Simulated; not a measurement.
# CaF6Ti, LDA: a self-consistent calculation at fixed positions

Program: an electronic-structure code (development build), plane waves with its own PAW datasets. The cell is a slab in vacuum. It was generated, and needn't be a real material.

## Input

Lengths are in Å, energies in eV and positions fractional. Keys for the starting density, mixing and convergence are left out.

```yaml
crystal:
  lattice:
    - [5.978782, 0.0, 0.0]
    - [2.921452, -5.129688, 0.0]
    - [0.0, 0.0, 17.563002]
  atoms:
    - { symbol: Ca, position: [0.528656, 0.535551, 0.035079] }
    - { symbol: F, position: [0.007595, 0.499684, 0.233977] }
    - { symbol: F, position: [0.342786, 0.350911, 0.092251] }
    - { symbol: F, position: [0.522821, 0.989429, 0.232107] }
    - { symbol: F, position: [0.397962, 0.88604, 0.10093] }
    - { symbol: F, position: [0.90702, 0.396517, 0.105921] }
    - { symbol: F, position: [0.06205, 0.064769, 0.242318] }
    - { symbol: Ti, position: [0.214675, 0.214264, 0.169078] }
kpoints:
  mp_grid: { grid: [4, 4, 1], shift: [0.5, 0.5, 0.0] }
magnetization:
  spin_polarized: false
scf:
  occupations: { method: fermi_dirac }
  lower_state_search: "off"
hamiltonian:
  pseudopotentials: { kind: paw }
  xc: lda
basis:
  ecutwfc: 420
```

## Result

- Free energy: -8991.0810 eV per cell, -1123.8851 eV per atom (its zero depends on the PAW datasets)
- Energy extrapolated to zero smearing: -8991.0627 eV per cell
- Valence electrons: 64
- k-points at the start of the run: 8
- Spin: not polarised

Electrons near each atom are the smooth valence density's integral over a sphere (radii in Å: Ca 1.40, F 0.96, Ti 1.40). The spheres may overlap, only waves up to 11 Å⁻¹ are summed, and the values aren't ionic charges.

| Atom | Electrons |
|---|---|
| Ca 1 | 8.47 |
| F 2 | 6.59 |
| F 3 | 6.72 |
| F 4 | 6.57 |
| F 5 | 6.67 |
| F 6 | 6.68 |
| F 7 | 6.56 |
| Ti 8 | 11.51 |

Long-wave Fourier components of the smooth valence density, as its integral over the cell times exp(-iG·r), in electrons:

| h k l | d, Å | Re | Im |
|---|---|---|---|
| 0 0 1 | 17.563 | 33.5 | -45.9 |
| 0 0 2 | 8.781 | -11.9 | -36.4 |
| 0 0 3 | 5.854 | -14.8 | -4.41 |
| 1 0 0 | 5.195 | -2.61 | -15.5 |
| 1 1 0 | 5.136 | -15.9 | -17.4 |
| 0 1 0 | 5.130 | -3.31 | -14.6 |
| 1 0 1 | 4.982 | -21.3 | -12.6 |
| 1 0 -1 | 4.982 | 3.64 | -3.51 |
| 1 1 1 | 4.929 | -15.6 | 7.61 |
| 1 1 -1 | 4.929 | 8.88 | -27.3 |
| 0 1 1 | 4.924 | -21.4 | -10.7 |
| 0 1 -1 | 4.924 | 3.36 | -3.13 |
| 1 0 2 | 4.471 | -26.9 | 8.86 |
| 1 0 -2 | 4.471 | -3.02 | 1.15 |

This state isn't known to be the ground state.
